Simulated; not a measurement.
# Ga2Se4H, a composed functional: a self-consistent calculation at fixed positions

Program: an electronic-structure code (development build), plane waves with its own PAW datasets. The cell is a known structure type with other elements put in, at an estimated volume. It was generated, and needn't be a real material.

## Input

Lengths are in Å, energies in eV and positions fractional. Keys for the starting density, mixing and convergence are left out.

```yaml
crystal:
  lattice:
    - [0.0, 5.43274, 0.0]
    - [5.43274, 0.0, 0.0]
    - [2.71637, 2.71637, -5.123792]
  atoms:
    - { symbol: Ga, position: [0.75, 0.25, 0.5] }
    - { symbol: Se, position: [0.375, 0.375, 0.75] }
    - { symbol: Se, position: [0.625, 0.125, 0.25] }
    - { symbol: Se, position: [0.875, 0.875, 0.75] }
    - { symbol: Se, position: [0.125, 0.625, 0.25] }
    - { symbol: Ga, position: [0.5, 0.5, 0.0] }
    - { symbol: H, position: [0.0, 0.0, 0.0] }
kpoints:
  mp_grid: { grid: [4, 4, 4], shift: [0.0, 0.0, 0.0] }
magnetization:
  spin_polarized: false
scf:
  occupations: { method: fermi_dirac }
  lower_state_search: "off"
hamiltonian:
  pseudopotentials: { kind: paw }
  xc: { exchange: r2scan, correlation: pbesol }
basis:
  ecutwfc: 500
```

## Result

- Free energy: -29544.3535 eV per cell, -4220.6219 eV per atom (its zero depends on the PAW datasets)
- Energy extrapolated to zero smearing: -29544.2794 eV per cell
- Valence electrons: 91
- k-points at the start of the run: 14
- Spin: not polarised

Electrons near each atom are the smooth valence density's integral over a sphere (radii in Å: Ga 1.40, Se 1.40, H 0.66). The spheres may overlap, only waves up to 11 Å⁻¹ are summed, and the values aren't ionic charges.

| Atom | Electrons |
|---|---|
| Ga 1 | 12.50 |
| Se 2 | 15.13 |
| Se 3 | 15.13 |
| Se 4 | 15.13 |
| Se 5 | 15.13 |
| Ga 6 | 12.49 |
| H 7 | 0.41 |

Long-wave Fourier components of the smooth valence density, as its integral over the cell times exp(-iG·r), in electrons:

| h k l | d, Å | Re | Im |
|---|---|---|---|
| 0 0 1 | 5.124 | 0.76 | 0.00 |
| 0 1 0 | 4.800 | -10.1 | -10.9 |
| 1 0 0 | 4.800 | -10.1 | 10.9 |
| 0 1 1 | 4.800 | -10.1 | 10.9 |
| 1 0 1 | 4.800 | -10.1 | -10.9 |
| 1 1 1 | 3.841 | 0.59 | 0.00 |
| 1 -1 0 | 3.841 | 0.59 | 0.00 |
| 1 1 0 | 3.074 | 18.9 | 44.3 |
| 1 1 2 | 3.074 | 18.9 | -44.3 |
| 1 -1 1 | 3.074 | 18.9 | 44.3 |
| 1 -1 -1 | 3.074 | 18.9 | -44.3 |
| 0 1 -1 | 2.892 | -8.30 | 8.75 |
| 1 0 -1 | 2.892 | -8.30 | -8.75 |
| 0 1 2 | 2.892 | -8.30 | -8.75 |

This state isn't known to be the ground state.
